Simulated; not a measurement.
# PLiS3Zn, a composed functional: a self-consistent calculation at fixed positions

Program: an electronic-structure code (development build), plane waves with its own PAW datasets. The cell is a crystal's, with a point defect. It was generated, and needn't be a real material.

## Input

Lengths are in Å, energies in eV and positions fractional. Keys for the starting density, mixing and convergence are left out.

```yaml
crystal:
  lattice:
    - [-0.08169, 5.832367, 0.004358]
    - [5.903668, -0.08169, -0.000256]
    - [2.911188, 2.871954, -4.480702]
  atoms:
    - { symbol: P, position: [0.773242, 0.223722, 0.512713] }
    - { symbol: Li, position: [0.465453, 0.479896, 0.012755] }
    - { symbol: S, position: [0.402478, 0.908678, 0.749992] }
    - { symbol: S, position: [0.135414, 0.11448, 0.234085] }
    - { symbol: S, position: [0.746487, 0.67505, 0.180784] }
    - { symbol: Zn, position: [0.033794, 0.049905, 0.925177] }
kpoints:
  mp_grid: { grid: [2, 2, 3], shift: [0, 0, 0] }
magnetization:
  spin_polarized: false
scf:
  occupations: { method: fermi_dirac }
hamiltonian:
  pseudopotentials: { kind: paw }
  xc:
    exchange: hjs_pbesol
    correlation: pbesol
    exx: { coeff: 0.195, omega: 0.278 }
basis:
  ecutwfc: 420
```

## Result

The hybrid ran on the mesh above. Its free energy and density were then corrected to a 4×4×4 mesh, by adding the change that a PBEsol run showed between the two meshes.

- Free energy: -6905.4009 eV per cell, -1150.9002 eV per atom (its zero depends on the PAW datasets)
- Valence electrons: 38
- k-points at the start of the run: 8
- Spin: not polarised

Electrons near each atom are the smooth valence density's integral over a sphere (radii in Å: P 1.39, Li 1.40, S 1.32, Zn 1.40). The spheres may overlap, only waves up to 11 Å⁻¹ are summed, and the values aren't ionic charges.

| Atom | Electrons |
|---|---|
| P 1 | 4.31 |
| Li 2 | 2.78 |
| S 3 | 5.39 |
| S 4 | 5.27 |
| S 5 | 5.35 |
| Zn 6 | 11.49 |

Long-wave Fourier components of the smooth valence density, as its integral over the cell times exp(-iG·r), in electrons:

| h k l | d, Å | Re | Im |
|---|---|---|---|
| 0 1 1 | 4.930 | 5.25 | 8.32 |
| 0 1 0 | 4.930 | 13.0 | -2.97 |
| 1 0 0 | 4.891 | 7.37 | -0.92 |
| 1 0 1 | 4.885 | 10.4 | -5.80 |
| 0 0 1 | 4.483 | 10.2 | 0.67 |
| 1 -1 0 | 4.207 | 12.7 | -0.37 |
| 1 1 1 | 4.091 | 5.40 | 0.77 |
| 1 -1 -1 | 3.069 | 14.1 | 4.13 |
| 1 -1 1 | 3.066 | 10.8 | -4.35 |
| 1 1 0 | 3.023 | 7.23 | -9.94 |
| 1 1 2 | 3.020 | 12.0 | 10.8 |
| 0 2 1 | 2.951 | 4.32 | 0.44 |
| 2 0 1 | 2.915 | 5.30 | 3.46 |
| 0 1 2 | 2.666 | 2.88 | 3.08 |

This state isn't known to be the ground state.
